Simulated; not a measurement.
# BaSb2O6, a composed functional: a self-consistent calculation at fixed positions

Program: an electronic-structure code (development build), plane waves with its own PAW datasets. The cell is strained, with displaced atoms. It was generated, and needn't be a real material.

## Input

Lengths are in Å, energies in eV and positions fractional. Keys for the starting density, mixing and convergence are left out.

```yaml
crystal:
  lattice:
    - [2.737752, 4.731813, -0.037819]
    - [-2.719098, 4.721043, -0.00873]
    - [-0.031593, -0.029189, 5.957161]
  atoms:
    - { symbol: Ba, position: [0.958553, 0.042936, 0.974033] }
    - { symbol: Sb, position: [0.315653, 0.354101, 0.48565] }
    - { symbol: Sb, position: [0.685264, 0.65501, 0.520531] }
    - { symbol: O, position: [0.355312, 0.634252, 0.292226] }
    - { symbol: O, position: [0.982244, 0.429693, 0.305632] }
    - { symbol: O, position: [0.578716, 0.984898, 0.303525] }
    - { symbol: O, position: [0.032056, 0.580292, 0.693383] }
    - { symbol: O, position: [0.577203, 0.398847, 0.671755] }
    - { symbol: O, position: [0.392211, 0.999663, 0.71482] }
kpoints:
  mp_grid: { grid: [2, 2, 2], shift: [0, 0, 0] }
magnetization:
  spin_polarized: false
scf:
  occupations: { method: fermi_dirac, width: 0.0776 }
hamiltonian:
  pseudopotentials: { kind: paw }
  xc:
    exchange: pbe
    correlation: pbe
    exx: { coeff: 0.152, omega: 0.154 }
basis:
  ecutwfc: 420
```

## Result

The hybrid ran on the mesh above. Its free energy and density were then corrected to a 4×4×3 mesh, by adding the change that a PBE run showed between the two meshes.

- Free energy: -22330.6528 eV per cell, -2481.1836 eV per atom (its zero depends on the PAW datasets)
- Valence electrons: 76
- k-points at the start of the run: 8
- Spin: not polarised

Electrons near each atom are the smooth valence density's integral over a sphere (radii in Å: Ba 1.40, Sb 1.40, O 0.95). The spheres may overlap, only waves up to 11 Å⁻¹ are summed, and the values aren't ionic charges.

| Atom | Electrons |
|---|---|
| Ba 1 | 7.29 |
| Sb 2 | 13.94 |
| Sb 3 | 13.60 |
| O 4 | 5.64 |
| O 5 | 5.79 |
| O 6 | 5.66 |
| O 7 | 5.81 |
| O 8 | 5.82 |
| O 9 | 5.62 |

Long-wave Fourier components of the smooth valence density, as the integral over the cell of the density times exp(-iG·r), in electrons:

| h k l | d, Å | Re | Im |
|---|---|---|---|
| 0 0 1 | 5.957 | -28.9 | 1.24 |
| 1 0 0 | 4.734 | -9.76 | -1.59 |
| 1 1 0 | 4.726 | -12.7 | 0.86 |
| 0 1 0 | 4.718 | -14.2 | 0.50 |
| 1 0 -1 | 3.732 | 15.6 | 1.32 |
| 1 1 -1 | 3.720 | 15.4 | -2.03 |
| 0 1 1 | 3.706 | 20.2 | -0.80 |
| 0 1 -1 | 3.691 | 18.4 | -1.98 |
| 1 1 1 | 3.685 | 17.2 | -0.01 |
| 1 0 1 | 3.681 | 12.9 | 1.13 |
| 0 0 2 | 2.978 | -0.74 | -0.17 |
| 2 1 0 | 2.733 | 9.87 | -0.37 |
| 1 -1 0 | 2.728 | 4.31 | 2.02 |
| 1 2 0 | 2.724 | 9.19 | -3.63 |

This state isn't known to be the ground state.
